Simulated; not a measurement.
# BaLa2CoP5, r2SCAN: a self-consistent calculation at fixed positions

Program: an electronic-structure code (development build), plane waves with its own PAW datasets. The cell is a known structure type with other elements put in, at an estimated volume. It was generated, and needn't be a real material.

## Input

Lengths are in Å, energies in eV and positions fractional. Keys for the starting density, mixing and convergence are left out.

```yaml
crystal:
  lattice:
    - [0.0, 6.470442, 0.0]
    - [4.190499, 0.0, 0.0]
    - [2.095249, 3.235221, -6.424687]
  atoms:
    - { symbol: Ba, position: [0.0, 0.0, 0.0] }
    - { symbol: La, position: [0.7036, 0.2036, 0.5928] }
    - { symbol: La, position: [0.2964, 0.7964, 0.4072] }
    - { symbol: Co, position: [0.5, 0.5, 0.0] }
    - { symbol: P, position: [0.5, 0.0, 0.0] }
    - { symbol: P, position: [0.109, 0.351, 0.298] }
    - { symbol: P, position: [0.593, 0.351, 0.298] }
    - { symbol: P, position: [0.891, 0.649, 0.702] }
    - { symbol: P, position: [0.407, 0.649, 0.702] }
kpoints:
  mp_grid: { grid: [3, 5, 3], shift: [0.0, 0.0, 0.0] }
magnetization:
  spin_polarized: false
scf:
  occupations: { method: gaussian, width: 0.0829 }
  lower_state_search: "off"
hamiltonian:
  pseudopotentials: { kind: paw }
  xc: r2scan
basis:
  ecutwfc: 500
```

## Result

- Free energy: -27424.3579 eV per cell, -3047.1509 eV per atom (its zero depends on the PAW datasets)
- Energy extrapolated to zero smearing: -27424.3465 eV per cell
- Valence electrons: 74
- k-points at the start of the run: 16
- Spin: not polarised

Electrons near each atom are the smooth valence density's integral over a sphere (radii in Å: Ba 1.40, La 1.40, Co 1.39, P 1.39). The spheres may overlap, only waves up to 11 Å⁻¹ are summed, and the values aren't ionic charges.

| Atom | Electrons |
|---|---|
| Ba 1 | 7.44 |
| La 2 | 8.74 |
| La 3 | 8.74 |
| Co 4 | 17.29 |
| P 5 | 5.13 |
| P 6 | 4.73 |
| P 7 | 4.73 |
| P 8 | 4.73 |
| P 9 | 4.73 |

Long-wave Fourier components of the smooth valence density, as its integral over the cell times exp(-iG·r), in electrons:

| h k l | d, Å | Re | Im |
|---|---|---|---|
| 0 0 1 | 6.425 | 8.13 | 0.00 |
| 1 0 0 | 5.779 | -17.3 | 0.00 |
| 1 0 1 | 5.779 | -17.3 | 0.00 |
| 0 1 0 | 3.984 | -9.48 | 0.00 |
| 0 1 1 | 3.984 | -9.48 | 0.00 |
| 1 0 2 | 3.571 | -2.97 | 0.00 |
| 1 0 -1 | 3.571 | -2.97 | 0.00 |
| 1 1 1 | 3.517 | 5.65 | 0.00 |
| 1 -1 0 | 3.517 | 5.65 | 0.00 |
| 2 0 1 | 3.235 | 19.7 | 0.00 |
| 0 0 2 | 3.212 | 15.6 | 0.00 |
| 1 1 0 | 3.085 | 21.4 | 0.00 |
| 1 1 2 | 3.085 | 21.4 | 0.00 |
| 1 -1 1 | 3.085 | 21.4 | 0.00 |

This state isn't known to be the ground state.
